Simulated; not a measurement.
# Cl2Y2, r2SCAN: a self-consistent calculation at fixed positions

Program: an electronic-structure code (development build), plane waves with its own PAW datasets. The cell is strained, with displaced atoms. It was generated, and needn't be a real material.

## Input

Lengths are in Å, energies in eV and positions fractional. Keys for the starting density, mixing and convergence are left out.

```yaml
crystal:
  lattice:
    - [3.726171, -0.032844, 0.04795]
    - [-1.891529, 3.259275, -0.0291]
    - [0.136209, -2.176369, 9.335223]
  atoms:
    - { symbol: Cl, position: [0.448218, 0.786056, 0.139973] }
    - { symbol: Cl, position: [0.620378, 0.276484, 0.830399] }
    - { symbol: "Y", position: [0.238775, 0.447457, 0.656804] }
    - { symbol: "Y", position: [0.775006, 0.593429, 0.36179] }
kpoints:
  mp_grid: { grid: [6, 6, 2], shift: [0.5, 0.5, 0.0] }
magnetization:
  spin_polarized: false
scf:
  occupations: { method: fermi_dirac }
  lower_state_search: "off"
hamiltonian:
  pseudopotentials: { kind: paw }
  xc: r2scan
basis:
  ecutwfc: 500
```

## Result

- Free energy: -9892.9963 eV per cell, -2473.2491 eV per atom (its zero depends on the PAW datasets)
- Energy extrapolated to zero smearing: -9892.9154 eV per cell
- Valence electrons: 36
- k-points at the start of the run: 36
- Spin: not polarised

Electrons near each atom are the smooth valence density's integral over a sphere (radii in Å: Cl 1.28, Y 1.40). The spheres may overlap, only waves up to 11 Å⁻¹ are summed, and the values aren't ionic charges.

| Atom | Electrons |
|---|---|
| Cl 1 | 6.19 |
| Cl 2 | 6.30 |
| Y 3 | 8.84 |
| Y 4 | 8.73 |

Long-wave Fourier components of the smooth valence density, as its integral over the cell times exp(-iG·r), in electrons:

| h k l | d, Å | Re | Im |
|---|---|---|---|
| 0 0 1 | 9.329 | -4.62 | 1.35 |
| 0 0 2 | 4.665 | -7.70 | -0.39 |
| 1 -1 0 | 3.224 | -0.39 | 0.43 |
| 0 1 -1 | 3.222 | -3.94 | 1.67 |
| 1 0 0 | 3.192 | -5.11 | 1.32 |
| 1 -1 1 | 3.187 | -7.55 | -0.07 |
| 0 1 0 | 3.157 | -9.46 | 1.19 |
| 1 0 -1 | 3.111 | -9.67 | -0.01 |
| 0 0 3 | 3.110 | 2.92 | -3.82 |
| 0 1 -2 | 2.945 | 0.89 | 2.34 |
| 1 0 1 | 2.937 | 1.16 | 0.04 |
| 1 -1 -1 | 2.925 | -1.24 | 1.53 |
| 1 -1 2 | 2.843 | 14.1 | 0.79 |
| 0 1 1 | 2.802 | 13.7 | -2.18 |

This state isn't known to be the ground state.
